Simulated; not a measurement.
# Sc6Co2C8, PBE: a self-consistent calculation at fixed positions

Program: an electronic-structure code (development build), plane waves with its own PAW datasets. The cell is disordered. It was generated, and needn't be a real material.

## Input

Lengths are in Å, energies in eV and positions fractional. Keys for the starting density, mixing and convergence are left out.

```yaml
crystal:
  lattice:
    - [7.133323, -0.003883, -0.905596]
    - [0.677807, 5.372203, -0.414139]
    - [0.087148, -0.760074, 5.39662]
  atoms:
    - { symbol: Sc, position: [0.518938, 0.982847, 0.465851] }
    - { symbol: Sc, position: [0.13462, 0.252063, 0.773949] }
    - { symbol: Sc, position: [0.322064, 0.675544, 0.056348] }
    - { symbol: Sc, position: [0.930024, 0.414089, 0.253271] }
    - { symbol: Sc, position: [0.791838, 0.083817, 0.844374] }
    - { symbol: Sc, position: [0.946831, 0.930086, 0.370514] }
    - { symbol: Co, position: [0.332682, 0.244666, 0.181709] }
    - { symbol: Co, position: [0.263118, 0.780642, 0.610129] }
    - { symbol: C, position: [0.111019, 0.030702, 0.078819] }
    - { symbol: C, position: [0.401393, 0.405374, 0.6875] }
    - { symbol: C, position: [0.470848, 0.974402, 0.927113] }
    - { symbol: C, position: [0.551504, 0.468448, 0.485278] }
    - { symbol: C, position: [0.01789, 0.738243, 0.787045] }
    - { symbol: C, position: [0.635767, 0.620978, 0.19892] }
    - { symbol: C, position: [0.674121, 0.893577, 0.109555] }
    - { symbol: C, position: [0.205981, 0.433402, 0.477789] }
kpoints:
  mp_grid: { grid: [3, 4, 4], shift: [0.0, 0.0, 0.0] }
magnetization:
  spin_polarized: false
scf:
  occupations: { method: fermi_dirac }
  lower_state_search: "off"
hamiltonian:
  pseudopotentials: { kind: paw }
  xc: pbe
basis:
  ecutwfc: 420
```

## Result

- Free energy: -25060.3117 eV per cell, -1566.2695 eV per atom (its zero depends on the PAW datasets)
- Energy extrapolated to zero smearing: -25060.1344 eV per cell
- Valence electrons: 132
- k-points at the start of the run: 26
- Spin: not polarised

Electrons near each atom are the smooth valence density's integral over a sphere (radii in Å: Sc 1.40, Co 1.39, C 1.06). The spheres may overlap, only waves up to 11 Å⁻¹ are summed, and the values aren't ionic charges.

| Atom | Electrons |
|---|---|
| Sc 1 | 9.94 |
| Sc 2 | 10.02 |
| Sc 3 | 9.99 |
| Sc 4 | 9.84 |
| Sc 5 | 9.84 |
| Sc 6 | 9.89 |
| Co 7 | 17.23 |
| Co 8 | 17.09 |
| C 9 | 3.68 |
| C 10 | 3.76 |
| C 11 | 3.65 |
| C 12 | 3.36 |
| C 13 | 3.42 |
| C 14 | 3.62 |
| C 15 | 3.77 |
| C 16 | 3.85 |

Long-wave Fourier components of the smooth valence density, as its integral over the cell times exp(-iG·r), in electrons:

| h k l | d, Å | Re | Im |
|---|---|---|---|
| 1 0 0 | 7.102 | -2.79 | -29.9 |
| 0 0 1 | 5.309 | -3.19 | -8.17 |
| 0 1 0 | 5.274 | 13.8 | -1.80 |
| 1 1 0 | 4.484 | 0.41 | 5.04 |
| 1 0 -1 | 4.433 | -5.04 | -1.29 |
| 0 1 -1 | 4.183 | 7.87 | -18.1 |
| 1 0 1 | 4.092 | 5.32 | 6.83 |
| 1 -1 0 | 4.022 | -1.87 | 11.4 |
| 1 1 -1 | 3.877 | -5.43 | -19.1 |
| 2 0 0 | 3.551 | -10.2 | 16.6 |
| 0 1 1 | 3.416 | -10.2 | -5.16 |
| 1 -1 1 | 3.382 | 0.59 | -7.96 |
| 2 1 0 | 3.113 | 6.43 | -5.01 |
| 1 1 1 | 3.102 | -6.81 | 17.0 |

This state isn't known to be the ground state.
